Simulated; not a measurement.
# IC3K, PBE: a self-consistent calculation at fixed positions

Program: an electronic-structure code (development build), plane waves with its own PAW datasets. The cell is a known structure type with other elements put in, at an estimated volume. It was generated, and needn't be a real material.

## Input

Lengths are in Å, energies in eV and positions fractional. Keys for the starting density, mixing and convergence are left out.

```yaml
crystal:
  lattice:
    - [3.207733, 1.851981, 2.67301]
    - [-3.207733, 1.851981, 2.67301]
    - [0.0, -3.703972, 2.67301]
  atoms:
    - { symbol: I, position: [0.5, 0.5, 0.5] }
    - { symbol: C, position: [0.5442, 0.1072, 0.5442] }
    - { symbol: C, position: [0.5442, 0.5442, 0.1072] }
    - { symbol: C, position: [0.1072, 0.5442, 0.5442] }
    - { symbol: K, position: [0.0093, 0.0093, 0.0093] }
kpoints:
  mp_grid: { grid: [4, 4, 4], shift: [0.0, 0.0, 0.0] }
magnetization:
  spin_polarized: false
scf:
  occupations: { method: fermi_dirac, width: 0.1174 }
  lower_state_search: "off"
hamiltonian:
  pseudopotentials: { kind: paw }
  xc: pbe
basis:
  ecutwfc: 420
```

## Result

- Free energy: -9785.9559 eV per cell, -1957.1912 eV per atom (its zero depends on the PAW datasets)
- Energy extrapolated to zero smearing: -9785.8594 eV per cell
- Valence electrons: 38
- k-points at the start of the run: 13
- Spin: not polarised

Electrons near each atom are the smooth valence density's integral over a sphere (radii in Å: I 1.40, C 1.06, K 1.40). The spheres may overlap, only waves up to 11 Å⁻¹ are summed, and the values aren't ionic charges.

| Atom | Electrons |
|---|---|
| I 1 | 16.20 |
| C 2 | 3.68 |
| C 3 | 3.68 |
| C 4 | 3.68 |
| K 5 | 7.84 |

Long-wave Fourier components of the smooth valence density, as its integral over the cell times exp(-iG·r), in electrons:

| h k l | d, Å | Re | Im |
|---|---|---|---|
| 1 0 0 | 4.567 | -9.91 | -0.60 |
| 0 0 1 | 4.567 | -9.91 | -0.60 |
| 0 1 0 | 4.567 | -9.91 | -0.60 |
| 1 0 1 | 3.251 | 15.1 | 2.17 |
| 0 1 1 | 3.251 | 15.1 | 2.17 |
| 1 1 0 | 3.251 | 15.1 | 2.17 |
| 0 1 -1 | 3.208 | 13.7 | 0.00 |
| 1 0 -1 | 3.208 | 13.7 | 0.00 |
| 1 -1 0 | 3.208 | 13.7 | 0.00 |
| 1 1 1 | 2.673 | -2.51 | -6.47 |
| 1 -1 1 | 2.625 | 0.57 | -2.46 |
| 1 -1 -1 | 2.625 | 0.57 | 2.46 |
| 1 1 -1 | 2.625 | 0.57 | -2.46 |
| 2 0 0 | 2.284 | 14.3 | -3.60 |

This state isn't known to be the ground state.
